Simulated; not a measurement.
# Bi2Ag2Cs4Br12, a composed functional: a self-consistent calculation at fixed positions

Program: an electronic-structure code (development build), plane waves with its own PAW datasets. The cell is strained, with displaced atoms. It was generated, and needn't be a real material.

## Input

Lengths are in Å, energies in eV and positions fractional. Keys for the starting density, mixing and convergence are left out.

```yaml
crystal:
  lattice:
    - [-5.644189, -0.015725, 5.665309]
    - [5.661309, 0.02182, 5.682429]
    - [0.037545, 11.350071, 0.006096]
  atoms:
    - { symbol: Bi, position: [0.978026, 0.008144, 0.004366] }
    - { symbol: Bi, position: [0.473299, 0.48403, 0.509991] }
    - { symbol: Ag, position: [0.04274, 0.992912, 0.498947] }
    - { symbol: Ag, position: [0.520393, 0.448804, 0.00513] }
    - { symbol: Cs, position: [0.031091, 0.481403, 0.24847] }
    - { symbol: Cs, position: [0.545712, 0.979791, 0.721977] }
    - { symbol: Cs, position: [0.922256, 0.506452, 0.720722] }
    - { symbol: Cs, position: [0.573876, 0.978827, 0.28668] }
    - { symbol: Br, position: [0.013402, 0.025266, 0.250011] }
    - { symbol: Br, position: [0.482284, 0.487733, 0.744652] }
    - { symbol: Br, position: [0.298869, 0.735356, 0.0161] }
    - { symbol: Br, position: [0.741453, 0.259228, 0.46033] }
    - { symbol: Br, position: [0.020797, 0.9862, 0.743166] }
    - { symbol: Br, position: [0.50478, 0.481698, 0.275741] }
    - { symbol: Br, position: [0.189509, 0.782793, 0.494566] }
    - { symbol: Br, position: [0.79711, 0.287637, 0.996036] }
    - { symbol: Br, position: [0.267597, 0.208635, 0.972559] }
    - { symbol: Br, position: [0.793421, 0.77433, 0.5084] }
    - { symbol: Br, position: [0.257262, 0.207378, 0.500514] }
    - { symbol: Br, position: [0.755878, 0.753909, 0.988735] }
kpoints:
  mp_grid: { grid: [3, 3, 2], shift: [0.5, 0.0, 0.0] }
magnetization:
  spin_polarized: false
scf:
  occupations: { method: fermi_dirac }
  lower_state_search: "off"
hamiltonian:
  pseudopotentials: { kind: paw }
  xc: { exchange: r2scan, correlation: pbe }
basis:
  ecutwfc: 500
```

## Result

- Free energy: -96298.5477 eV per cell, -4814.9274 eV per atom (its zero depends on the PAW datasets)
- Energy extrapolated to zero smearing: -96298.5475 eV per cell
- Valence electrons: 188
- k-points at the start of the run: 10
- Spin: not polarised

Electrons near each atom are the smooth valence density's integral over a sphere (radii in Å: Bi 1.40, Ag 1.40, Cs 1.40, Br 1.40). The spheres may overlap, only waves up to 11 Å⁻¹ are summed, and the values aren't ionic charges.

| Atom | Electrons |
|---|---|
| Bi 1 | 12.55 |
| Bi 2 | 12.58 |
| Ag 3 | 18.51 |
| Ag 4 | 17.87 |
| Cs 5 | 6.69 |
| Cs 6 | 6.69 |
| Cs 7 | 6.69 |
| Cs 8 | 6.70 |
| Br 9 | 6.15 |
| Br 10 | 6.16 |
| Br 11 | 6.08 |
| Br 12 | 6.13 |
| Br 13 | 6.13 |
| Br 14 | 6.17 |
| Br 15 | 6.66 |
| Br 16 | 6.20 |
| Br 17 | 6.12 |
| Br 18 | 6.17 |
| Br 19 | 6.21 |
| Br 20 | 6.13 |

Long-wave Fourier components of the smooth valence density, as its integral over the cell times exp(-iG·r), in electrons:

| h k l | d, Å | Re | Im |
|---|---|---|---|
| 0 0 1 | 11.350 | -6.10 | -0.57 |
| 0 1 0 | 8.021 | 4.12 | -6.49 |
| 1 0 0 | 7.997 | 2.44 | 2.85 |
| 0 1 1 | 6.567 | -15.8 | -5.87 |
| 1 0 -1 | 6.549 | -8.89 | 10.5 |
| 0 1 -1 | 6.534 | -9.66 | -5.56 |
| 1 0 1 | 6.525 | -11.3 | 7.06 |
| 0 0 2 | 5.675 | 54.7 | 0.41 |
| 1 1 0 | 5.674 | 53.6 | 1.97 |
| 1 -1 0 | 5.653 | 54.7 | -11.5 |
| 1 1 1 | 5.077 | 3.53 | -4.86 |
| 1 -1 -1 | 5.073 | -6.35 | 1.76 |
| 1 1 -1 | 5.073 | -0.85 | 1.50 |
| 1 -1 1 | 5.046 | 6.15 | 8.23 |

This state isn't known to be the ground state.
